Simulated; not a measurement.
# LuPt2, a composed functional: a self-consistent calculation at fixed positions

Program: an electronic-structure code (development build), plane waves with its own PAW datasets. The cell is a known structure type with other elements put in, at an estimated volume. It was generated, and needn't be a real material.

## Input

Lengths are in Å, energies in eV and positions fractional. Keys for the starting density, mixing and convergence are left out.

```yaml
crystal:
  lattice:
    - [0.0, 2.872473, 2.872473]
    - [2.872473, 0.0, 2.872473]
    - [2.872473, 2.872473, 0.0]
  atoms:
    - { symbol: Lu, position: [0.0, 0.0, 0.0] }
    - { symbol: Pt, position: [0.25, 0.25, 0.25] }
    - { symbol: Pt, position: [0.75, 0.75, 0.75] }
kpoints:
  mp_grid: { grid: [3, 3, 3], shift: [0, 0, 0] }
magnetization:
  spin_polarized: false
scf:
  occupations: { method: fermi_dirac }
hamiltonian:
  pseudopotentials: { kind: paw }
  xc:
    exchange: pbe
    correlation: pbe
    exx: [{ coeff: 0.399, omega: 1.174 }, { coeff: 0.136 }]
basis:
  ecutwfc: 420
```

## Result

The hybrid ran on the mesh above. Its free energy and density were then corrected to a 5×5×5 mesh, by adding the change that a PBE run showed between the two meshes.

- Free energy: -39779.2236 eV per cell, -13259.7412 eV per atom (its zero depends on the PAW datasets)
- Valence electrons: 61
- k-points at the start of the run: 4
- Spin: not polarised

Electrons near each atom are the smooth valence density's integral over a sphere (radii in Å: Lu 1.40, Pt 1.40). The spheres may overlap, only waves up to 11 Å⁻¹ are summed, and the values aren't ionic charges.

| Atom | Electrons |
|---|---|
| Lu 1 | 24.15 |
| Pt 2 | 17.49 |
| Pt 3 | 17.49 |

Long-wave Fourier components of the smooth valence density, as its integral over the cell times exp(-iG·r), in electrons:

| h k l | d, Å | Re | Im |
|---|---|---|---|
| 0 0 1 | 3.317 | 18.2 | 0.00 |
| 0 1 0 | 3.317 | 18.2 | 0.00 |
| 1 0 0 | 3.317 | 18.2 | 0.00 |
| 1 1 1 | 3.317 | 18.2 | 0.00 |
| 0 1 1 | 2.873 | -4.04 | 0.00 |
| 1 0 1 | 2.873 | -4.04 | 0.00 |
| 1 1 0 | 2.873 | -4.04 | 0.00 |
| 0 1 -1 | 2.031 | 25.9 | 0.00 |
| 1 0 -1 | 2.031 | 25.9 | 0.00 |
| 1 1 2 | 2.031 | 25.9 | 0.00 |
| 1 2 1 | 2.031 | 25.9 | 0.00 |
| 1 -1 0 | 2.031 | 25.9 | 0.00 |
| 2 1 1 | 2.031 | 25.9 | 0.00 |
| 0 1 2 | 1.732 | 10.5 | 0.00 |

This state isn't known to be the ground state.
